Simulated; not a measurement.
# C3, r2SCAN: a self-consistent calculation at fixed positions

Program: an electronic-structure code (development build), plane waves with its own PAW datasets. The system is an isolated atom, molecule or cluster in a periodic box.

## Input

Lengths are in Å, energies in eV and positions fractional. Keys for the starting density, mixing and convergence are left out.

```yaml
crystal:
  lattice:
    - [12.186629, 0.0, 0.0]
    - [0.0, 12.156056, 0.0]
    - [0.0, 0.0, 11.872887]
  atoms:
    - { symbol: C, position: [0.441644224, 0.529782033, 0.52698241] }
    - { symbol: C, position: [0.571257623, 0.570179325, 0.559928075] }
    - { symbol: C, position: [0.428742377, 0.429820675, 0.440071925] }
kpoints:
  mp_grid: { grid: [1, 1, 1], shift: [0.0, 0.0, 0.0] }
magnetization:
  spin_polarized: false
scf:
  occupations: { method: fermi_dirac }
  lower_state_search: "off"
hamiltonian:
  pseudopotentials: { kind: paw }
  xc: r2scan
basis:
  ecutwfc: 500
```

## Result

- Free energy: -741.8474 eV per cell, -247.2825 eV per atom (its zero depends on the PAW datasets)
- Energy extrapolated to zero smearing: -741.8474 eV per cell
- Valence electrons: 12
- k-points at the start of the run: 1
- Spin: not polarised

Electrons near each atom are the smooth valence density's integral over a sphere (radii in Å: C 1.06). The spheres may overlap, only waves up to 11 Å⁻¹ are summed, and the values aren't ionic charges.

| Atom | Electrons |
|---|---|
| C 1 | 3.57 |
| C 2 | 3.05 |
| C 3 | 3.18 |

Long-wave Fourier components of the smooth valence density, as its integral over the cell times exp(-iG·r), in electrons:

| h k l | d, Å | Re | Im |
|---|---|---|---|
| 1 0 0 | 12.187 | -10.5 | -1.41 |
| 0 1 0 | 12.156 | -10.7 | 0.70 |
| 0 0 1 | 11.873 | -10.9 | 0.63 |
| 1 1 0 | 8.606 | 8.25 | 0.71 |
| 1 -1 0 | 8.606 | 10.5 | 1.94 |
| 1 0 1 | 8.504 | 8.58 | 0.77 |
| 1 0 -1 | 8.504 | 10.5 | 1.88 |
| 0 1 1 | 8.494 | 8.44 | -1.29 |
| 0 1 -1 | 8.494 | 11.0 | -0.06 |
| 1 1 1 | 6.968 | -5.64 | -0.07 |
| 1 1 -1 | 6.968 | -9.47 | -1.24 |
| 1 -1 1 | 6.968 | -9.82 | -1.35 |
| 1 -1 -1 | 6.968 | -9.21 | -2.33 |
| 2 0 0 | 6.093 | 6.75 | 2.38 |

This state isn't known to be the ground state.
